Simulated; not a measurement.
# Cu10Sr2, PBE: a self-consistent calculation at fixed positions

Program: an electronic-structure code (development build), plane waves with its own PAW datasets. The cell is disordered. It was generated, and needn't be a real material.

## Input

Lengths are in Å, energies in eV and positions fractional. Keys for the starting density, mixing and convergence are left out.

```yaml
crystal:
  lattice:
    - [5.140305, 0.707352, -0.407422]
    - [0.432997, 6.598138, 0.555442]
    - [0.533472, -0.741184, 6.414008]
  atoms:
    - { symbol: Cu, position: [0.389569, 0.346136, 0.364185] }
    - { symbol: Cu, position: [0.148726, 0.24883, 0.055491] }
    - { symbol: Cu, position: [0.204184, 0.010914, 0.747798] }
    - { symbol: Cu, position: [0.740013, 0.034535, 0.865165] }
    - { symbol: Sr, position: [0.570374, 0.699938, 0.528263] }
    - { symbol: Sr, position: [0.474265, 0.66545, 0.029029] }
    - { symbol: Cu, position: [0.399117, 0.33291, 0.75013] }
    - { symbol: Cu, position: [0.05924, 0.762074, 0.331699] }
    - { symbol: Cu, position: [0.644047, 0.006811, 0.240139] }
    - { symbol: Cu, position: [0.005601, 0.151171, 0.413352] }
    - { symbol: Cu, position: [0.875404, 0.354244, 0.741165] }
    - { symbol: Cu, position: [0.079344, 0.66536, 0.712867] }
kpoints:
  mp_grid: { grid: [4, 3, 3], shift: [0.0, 0.0, 0.0] }
magnetization:
  spin_polarized: false
scf:
  occupations: { method: fermi_dirac }
  lower_state_search: "off"
hamiltonian:
  pseudopotentials: { kind: paw }
  xc: pbe
basis:
  ecutwfc: 420
```

## Result

- Free energy: -73335.7842 eV per cell, -6111.3154 eV per atom (its zero depends on the PAW datasets)
- Energy extrapolated to zero smearing: -73335.7021 eV per cell
- Valence electrons: 210
- k-points at the start of the run: 19
- Spin: not polarised

Electrons near each atom are the smooth valence density's integral over a sphere (radii in Å: Cu 1.40, Sr 1.40). The spheres may overlap, only waves up to 11 Å⁻¹ are summed, and the values aren't ionic charges.

| Atom | Electrons |
|---|---|
| Cu 1 | 18.43 |
| Cu 2 | 18.42 |
| Cu 3 | 18.61 |
| Cu 4 | 18.37 |
| Sr 5 | 8.20 |
| Sr 6 | 8.12 |
| Cu 7 | 18.62 |
| Cu 8 | 18.43 |
| Cu 9 | 18.46 |
| Cu 10 | 18.39 |
| Cu 11 | 18.62 |
| Cu 12 | 18.54 |

Long-wave Fourier components of the smooth valence density, as the integral over the cell of the density times exp(-iG·r), in electrons:

| h k l | d, Å | Re | Im |
|---|---|---|---|
| 0 1 0 | 6.509 | 19.3 | -34.5 |
| 0 0 1 | 6.476 | -11.4 | 22.0 |
| 1 0 0 | 5.107 | 23.0 | -21.8 |
| 0 1 -1 | 4.646 | 2.13 | 4.47 |
| 0 1 1 | 4.537 | 18.4 | -22.2 |
| 1 1 0 | 4.457 | 1.19 | 26.5 |
| 1 0 -1 | 4.024 | -13.3 | -3.46 |
| 1 0 1 | 3.997 | -6.28 | 18.0 |
| 1 1 -1 | 3.710 | -32.1 | -13.5 |
| 1 -1 0 | 3.687 | 15.1 | 11.9 |
| 1 1 1 | 3.634 | -1.03 | 3.20 |
| 0 2 0 | 3.255 | -21.8 | -0.64 |
| 0 0 2 | 3.238 | -57.1 | 32.2 |
| 1 -1 1 | 3.216 | 15.1 | 3.45 |

This state isn't known to be the ground state.
